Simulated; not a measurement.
# Ti2O4, ωPBEh: a self-consistent calculation at fixed positions

Program: an electronic-structure code (development build), plane waves with its own PAW datasets. The cell is strained, with displaced atoms. It was generated, and needn't be a real material.

## Input

Lengths are in Å, energies in eV and positions fractional. Keys for the starting density, mixing and convergence are left out.

```yaml
crystal:
  lattice:
    - [-1.77953617, 1.87217517, 4.54203297]
    - [1.78909167, -1.79768452, 4.51622278]
    - [1.82941178, 1.84756012, -4.5124247]
  atoms:
    - { symbol: Ti, position: [0.99628538, 0.9894874, 0.97941964], spin: 1.0 }
    - { symbol: Ti, position: [0.74807292, 0.23689808, 0.48554077], spin: 1.0 }
    - { symbol: O, position: [0.18437325, 0.18315903, 0.01453936], spin: 0.0 }
    - { symbol: O, position: [0.93217724, 0.42721573, 0.50423945], spin: 0.0 }
    - { symbol: O, position: [0.56905689, 0.06728795, 0.49826321], spin: 0.0 }
    - { symbol: O, position: [0.82527578, 0.82507127, 0.00747124], spin: 0.0 }
kpoints:
  mp_grid: { grid: [3, 3, 4], shift: [0, 0, 0] }
magnetization:
  spin_polarized: true
scf:
  occupations: { method: fermi_dirac }
hamiltonian:
  pseudopotentials: { kind: paw }
  xc: wpbeh
basis:
  ecutwfc: 420
```

## Result

The hybrid ran on the mesh above. Its free energy and density were then corrected to a 5×5×7 mesh, by adding the change that a PBE run showed between the two meshes.

- Free energy: -7271.4168 eV per cell, -1211.9028 eV per atom (its zero depends on the PAW datasets)
- Valence electrons: 48
- k-points at the start of the run: 19
- Spin: collinear, with every site's spin moment under 0.01 μB

Electrons near each atom are the smooth valence density's integral over a sphere (radii in Å: Ti 1.40, O 0.95). The spheres may overlap, only waves up to 11 Å⁻¹ are summed, and the values aren't ionic charges.

| Atom | Electrons |
|---|---|
| Ti 1 | 14.10 |
| Ti 2 | 13.94 |
| O 3 | 6.12 |
| O 4 | 6.11 |
| O 5 | 6.06 |
| O 6 | 6.08 |

Long-wave Fourier components of the smooth valence density, as its integral over the cell times exp(-iG·r), in electrons:

| h k l | d, Å | Re | Im |
|---|---|---|---|
| 1 1 -1 | 4.529 | 0.19 | -0.33 |
| 1 0 0 | 3.459 | 12.0 | 12.1 |
| 0 1 -1 | 3.420 | 12.2 | 11.9 |
| 0 1 0 | 3.361 | 12.6 | -11.4 |
| 1 0 -1 | 3.357 | 11.5 | -12.6 |
| 0 0 1 | 2.629 | -0.04 | -0.25 |
| 1 -1 0 | 2.558 | 0.02 | 0.33 |
| 2 1 -1 | 2.362 | -1.67 | 1.61 |
| 1 2 -2 | 2.325 | -2.04 | 0.60 |
| 1 2 -1 | 2.320 | -1.85 | -1.37 |
| 2 1 -2 | 2.316 | -1.10 | -2.83 |
| 1 1 0 | 2.286 | 1.87 | 1.24 |
| 2 2 -2 | 2.264 | 7.60 | -0.50 |
| 1 1 -2 | 2.261 | 2.26 | -1.93 |

This state isn't known to be the ground state. A hybrid can settle in a wrong state on a partly filled d or f shell, so these values are doubtful.
